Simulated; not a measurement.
# S4Ta2Er2, a composed functional: a self-consistent calculation at fixed positions

Program: an electronic-structure code (development build), plane waves with its own PAW datasets. The cell is a known structure type with other elements put in, at an estimated volume. It was generated, and needn't be a real material.

## Input

Lengths are in Å, energies in eV and positions fractional. Keys for the starting density, mixing and convergence are left out.

```yaml
crystal:
  lattice:
    - [1.713665, 2.968153, 0.0]
    - [-1.713665, 2.968153, 0.0]
    - [0.0, 0.0, 14.784559]
  atoms:
    - { symbol: S, position: [0.3333, 0.3334, 0.142] }
    - { symbol: S, position: [0.6666, 0.6667, 0.642] }
    - { symbol: S, position: [0.3333, 0.3334, 0.358] }
    - { symbol: S, position: [0.6667, 0.6667, 0.858] }
    - { symbol: Ta, position: [0.0, 0.0, 0.25] }
    - { symbol: Ta, position: [0.0, 0.0, 0.75] }
    - { symbol: Er, position: [0.0, 0.0, 0.0] }
    - { symbol: Er, position: [0.0, 0.0, 0.5] }
kpoints:
  mp_grid: { grid: [6, 6, 2], shift: [0.0, 0.0, 0.0] }
magnetization:
  spin_polarized: false
scf:
  occupations: { method: fermi_dirac }
  lower_state_search: "off"
hamiltonian:
  pseudopotentials: { kind: paw }
  xc: { exchange: { pbe: 0.61, rpbe: 0.39 }, correlation: pbesol }
basis:
  ecutwfc: 420
```

## Result

- Free energy: -47745.3230 eV per cell, -5968.1654 eV per atom (its zero depends on the PAW datasets)
- Energy extrapolated to zero smearing: -47744.8186 eV per cell
- Valence electrons: 94
- k-points at the start of the run: 26
- Spin: not polarised

Electrons near each atom are the smooth valence density's integral over a sphere (radii in Å: S 1.32, Ta 1.40, Er 1.40). The spheres may overlap, only waves up to 11 Å⁻¹ are summed, and the values aren't ionic charges.

| Atom | Electrons |
|---|---|
| S 1 | 5.56 |
| S 2 | 5.56 |
| S 3 | 5.56 |
| S 4 | 5.56 |
| Ta 5 | 11.19 |
| Ta 6 | 11.19 |
| Er 7 | 20.15 |
| Er 8 | 20.15 |

Long-wave Fourier components of the smooth valence density, as its integral over the cell times exp(-iG·r), in electrons:

| h k l | d, Å | Re | Im |
|---|---|---|---|
| 0 0 2 | 7.392 | 13.2 | 0.00 |
| 0 0 4 | 3.696 | 36.3 | 0.00 |
| 0 1 0 | 2.968 | 36.7 | 0.00 |
| 1 0 0 | 2.968 | 36.7 | 0.00 |
| 1 1 0 | 2.968 | 36.7 | 0.00 |
| 0 1 1 | 2.910 | -6.66 | 0.00 |
| 0 1 -1 | 2.910 | 6.66 | 0.00 |
| 1 0 1 | 2.910 | -6.66 | 0.00 |
| 1 0 -1 | 2.910 | 6.66 | 0.00 |
| 1 1 1 | 2.910 | 6.66 | 0.00 |
| 1 1 -1 | 2.910 | -6.66 | 0.00 |
| 0 1 2 | 2.754 | 16.8 | 0.00 |
| 0 1 -2 | 2.754 | 16.8 | 0.00 |
| 1 0 2 | 2.754 | 16.8 | 0.00 |

This state isn't known to be the ground state.
